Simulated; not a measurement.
# Ho2Si4Co2, r2SCAN: a self-consistent calculation at fixed positions

Program: an electronic-structure code (development build), plane waves with its own PAW datasets. The cell is disordered. It was generated, and needn't be a real material.

## Input

Lengths are in Å, energies in eV and positions fractional. Keys for the starting density, mixing and convergence are left out.

```yaml
crystal:
  lattice:
    - [5.053181, -0.153408, 0.44198]
    - [0.975717, 5.131146, 0.089695]
    - [-0.155099, 0.485191, 5.176673]
  atoms:
    - { symbol: Ho, position: [0.022655, 0.906995, 0.22278] }
    - { symbol: Ho, position: [0.183848, 0.349802, 0.540509] }
    - { symbol: Si, position: [0.183801, 0.840136, 0.720198] }
    - { symbol: Si, position: [0.606078, 0.678396, 0.604972] }
    - { symbol: Si, position: [0.694586, 0.326451, 0.381088] }
    - { symbol: Si, position: [0.503344, 0.065349, 0.152823] }
    - { symbol: Co, position: [0.785029, 0.363879, 0.934381] }
    - { symbol: Co, position: [0.314842, 0.481985, 0.015445] }
kpoints:
  mp_grid: { grid: [4, 4, 4], shift: [0.0, 0.5, 0.5] }
magnetization:
  spin_polarized: false
scf:
  occupations: { method: fermi_dirac }
  lower_state_search: standard
hamiltonian:
  pseudopotentials: { kind: paw }
  xc: r2scan
basis:
  ecutwfc: 500
```

## Result

- Free energy: -35472.8142 eV per cell, -4434.1018 eV per atom (its zero depends on the PAW datasets)
- Energy extrapolated to zero smearing: -35472.4317 eV per cell
- Valence electrons: 92
- k-points at the start of the run: 32
- Spin: not polarised

Electrons near each atom are the smooth valence density's integral over a sphere (radii in Å: Ho 1.40, Si 1.40, Co 1.39). The spheres may overlap, only waves up to 11 Å⁻¹ are summed, and the values aren't ionic charges.

| Atom | Electrons |
|---|---|
| Ho 1 | 19.24 |
| Ho 2 | 19.25 |
| Si 3 | 3.65 |
| Si 4 | 3.58 |
| Si 5 | 3.87 |
| Si 6 | 3.65 |
| Co 7 | 16.77 |
| Co 8 | 16.88 |

Long-wave Fourier components of the smooth valence density, as its integral over the cell times exp(-iG·r), in electrons:

| h k l | d, Å | Re | Im |
|---|---|---|---|
| 0 0 1 | 5.170 | 12.1 | -8.09 |
| 0 1 0 | 5.135 | -19.3 | -16.6 |
| 1 0 0 | 5.008 | 17.3 | -15.9 |
| 1 1 0 | 3.896 | 13.1 | 10.6 |
| 0 1 1 | 3.832 | 2.26 | -16.2 |
| 1 0 1 | 3.668 | -8.89 | 1.29 |
| 1 0 -1 | 3.530 | -2.41 | 20.8 |
| 0 1 -1 | 3.480 | -20.6 | 18.5 |
| 1 -1 0 | 3.338 | 11.3 | 6.00 |
| 1 1 1 | 3.277 | 37.1 | -9.74 |
| 1 1 -1 | 2.968 | 12.7 | 13.8 |
| 1 -1 -1 | 2.853 | -0.89 | 4.78 |
| 1 -1 1 | 2.759 | -16.9 | -18.5 |
| 0 0 2 | 2.585 | 17.8 | -4.51 |

This state isn't known to be the ground state.
